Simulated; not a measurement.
# Lu4Ge2Se8, PBE: a self-consistent calculation at fixed positions

Program: an electronic-structure code (development build), plane waves with its own PAW datasets. The cell is a known structure type with other elements put in, then strained and with its atoms displaced. It was generated, and needn't be a real material.

## Input

Lengths are in Å, energies in eV and positions fractional. Keys for the starting density, mixing and convergence are left out.

```yaml
crystal:
  lattice:
    - [6.805067, -0.019122, 0.062114]
    - [-0.01939, 6.7854, -0.108899]
    - [-2.848192, -0.124829, 8.722072]
  atoms:
    - { symbol: Lu, position: [0.289818, 0.242852, 0.082009] }
    - { symbol: Lu, position: [0.720837, 0.743897, 0.921451] }
    - { symbol: Lu, position: [0.220259, 0.24988, 0.550323] }
    - { symbol: Lu, position: [0.777204, 0.748693, 0.449805] }
    - { symbol: Ge, position: [0.791424, 0.26487, 0.713954] }
    - { symbol: Ge, position: [0.203596, 0.75381, 0.287856] }
    - { symbol: Se, position: [0.635836, 0.255648, 0.443688] }
    - { symbol: Se, position: [0.365064, 0.753623, 0.561205] }
    - { symbol: Se, position: [0.987586, 0.490286, 0.223188] }
    - { symbol: Se, position: [0.010832, 0.989414, 0.775853] }
    - { symbol: Se, position: [0.013726, 0.507564, 0.772281] }
    - { symbol: Se, position: [0.992246, 0.007956, 0.225297] }
    - { symbol: Se, position: [0.581228, 0.249435, 0.867742] }
    - { symbol: Se, position: [0.417953, 0.745176, 0.134955] }
kpoints:
  mp_grid: { grid: [3, 3, 2], shift: [0.0, 0.5, 0.0] }
magnetization:
  spin_polarized: false
scf:
  occupations: { method: methfessel_paxton, width: 0.0485 }
  lower_state_search: "off"
hamiltonian:
  pseudopotentials: { kind: paw }
  xc: pbe
basis:
  ecutwfc: 420
```

## Result

- Free energy: -111279.6285 eV per cell, -7948.5449 eV per atom (its zero depends on the PAW datasets)
- Energy extrapolated to zero smearing: -111279.6285 eV per cell
- Valence electrons: 256
- k-points at the start of the run: 10
- Spin: not polarised

Electrons near each atom are the smooth valence density's integral over a sphere (radii in Å: Lu 1.40, Ge 1.40, Se 1.40). The spheres may overlap, only waves up to 11 Å⁻¹ are summed, and the values aren't ionic charges.

| Atom | Electrons |
|---|---|
| Lu 1 | 22.51 |
| Lu 2 | 22.52 |
| Lu 3 | 22.51 |
| Lu 4 | 22.51 |
| Ge 5 | 13.45 |
| Ge 6 | 13.45 |
| Se 7 | 14.95 |
| Se 8 | 14.93 |
| Se 9 | 15.07 |
| Se 10 | 15.00 |
| Se 11 | 15.16 |
| Se 12 | 15.11 |
| Se 13 | 15.03 |
| Se 14 | 15.02 |

Long-wave Fourier components of the smooth valence density, as its integral over the cell times exp(-iG·r), in electrons:

| h k l | d, Å | Re | Im |
|---|---|---|---|
| 0 0 1 | 8.745 | -8.17 | -0.08 |
| 0 1 0 | 6.783 | -1.48 | 0.11 |
| 1 0 0 | 6.488 | 18.7 | 0.08 |
| 1 0 -1 | 6.179 | 22.1 | 0.00 |
| 0 1 -1 | 5.442 | -23.3 | 1.65 |
| 0 1 1 | 5.280 | 24.1 | -1.56 |
| 1 -1 0 | 4.724 | 25.1 | -5.11 |
| 1 1 0 | 4.654 | -24.6 | -2.29 |
| 1 0 1 | 4.589 | -34.0 | 0.73 |
| 1 1 -1 | 4.586 | -10.3 | 1.32 |
| 1 -1 -1 | 4.550 | 10.5 | -0.58 |
| 0 0 2 | 4.372 | 0.20 | -1.35 |
| 1 0 -2 | 4.273 | 7.29 | 0.71 |
| 1 -1 1 | 3.849 | 12.5 | -2.83 |

This state isn't known to be the ground state.
